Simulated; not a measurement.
# SrCoO3, LC-ωPBE: a self-consistent calculation at fixed positions

Program: an electronic-structure code (development build), plane waves with its own PAW datasets. The cell matches entry 1551939 of the Crystallography Open Database, at 1.042 times its volume per atom.

## Input

Lengths are in Å, energies in eV and positions fractional. Keys for the starting density, mixing and convergence are left out.

```yaml
crystal:
  lattice:
    - [3.88214496, 0.0, 0.0]
    - [0.0, 3.88214496, 0.0]
    - [0.0, 0.0, 3.88214496]
  atoms:
    - { symbol: Sr, position: [0.0, 0.0, 0.0] }
    - { symbol: Co, position: [0.5, 0.5, 0.5], spin: 3.0 }
    - { symbol: O, position: [0.5, 0.5, 0.0] }
    - { symbol: O, position: [0.0, 0.5, 0.5] }
    - { symbol: O, position: [0.5, 0.0, 0.5] }
kpoints:
  mp_grid: { grid: [5, 5, 5], shift: [0, 0, 0] }
magnetization:
  spin_polarized: true
scf:
  occupations: { method: fermi_dirac }
hamiltonian:
  pseudopotentials: { kind: paw }
  xc: lc_wpbe
basis:
  ecutwfc: 420
```

## Result

- Free energy: -10375.2219 eV per cell, -2075.0444 eV per atom (its zero depends on the PAW datasets)
- Energy extrapolated to zero smearing: -10375.2213 eV per cell
- Valence electrons: 45
- k-points at the start of the run: 10
- Spin: collinear
- Total spin moment of the cell: about 3.0 μB

Electrons near each atom are the smooth valence density's integral over a sphere (radii in Å: Sr 1.40, Co 1.39, O 0.95). The spheres may overlap, only waves up to 11 Å⁻¹ are summed, and the values aren't ionic charges. The spin moments are the program's own, from other spheres that don't overlap.

| Atom | Electrons | Spin moment, μB |
|---|---|---|
| Sr 1 | 8.00 | 0.00 |
| Co 2 | 17.26 | 2.67 |
| O 3 | 5.67 | -0.01 |
| O 4 | 5.68 | 0.16 |
| O 5 | 5.67 | -0.01 |

Long-wave Fourier components of the smooth valence density, as its integral over the cell times exp(-iG·r), in electrons:

| h k l | d, Å | Re | Im |
|---|---|---|---|
| 0 0 1 | 3.882 | -12.7 | 0.00 |
| 0 1 0 | 3.882 | -12.7 | 0.00 |
| 1 0 0 | 3.882 | -12.7 | 0.00 |
| 0 1 1 | 2.745 | 11.5 | 0.00 |
| 0 1 -1 | 2.745 | 11.5 | 0.00 |
| 1 0 1 | 2.745 | 11.5 | 0.00 |
| 1 0 -1 | 2.745 | 11.5 | 0.00 |
| 1 1 0 | 2.745 | 11.5 | 0.00 |
| 1 -1 0 | 2.745 | 11.5 | 0.00 |
| 1 1 1 | 2.241 | 3.16 | 0.00 |
| 1 1 -1 | 2.241 | 3.18 | 0.00 |
| 1 -1 1 | 2.241 | 3.18 | 0.00 |
| 1 -1 -1 | 2.241 | 3.20 | 0.00 |
| 0 0 2 | 1.941 | 19.9 | 0.00 |

This state isn't known to be the ground state. A hybrid can settle in a wrong state on a partly filled d or f shell, so these values are doubtful.
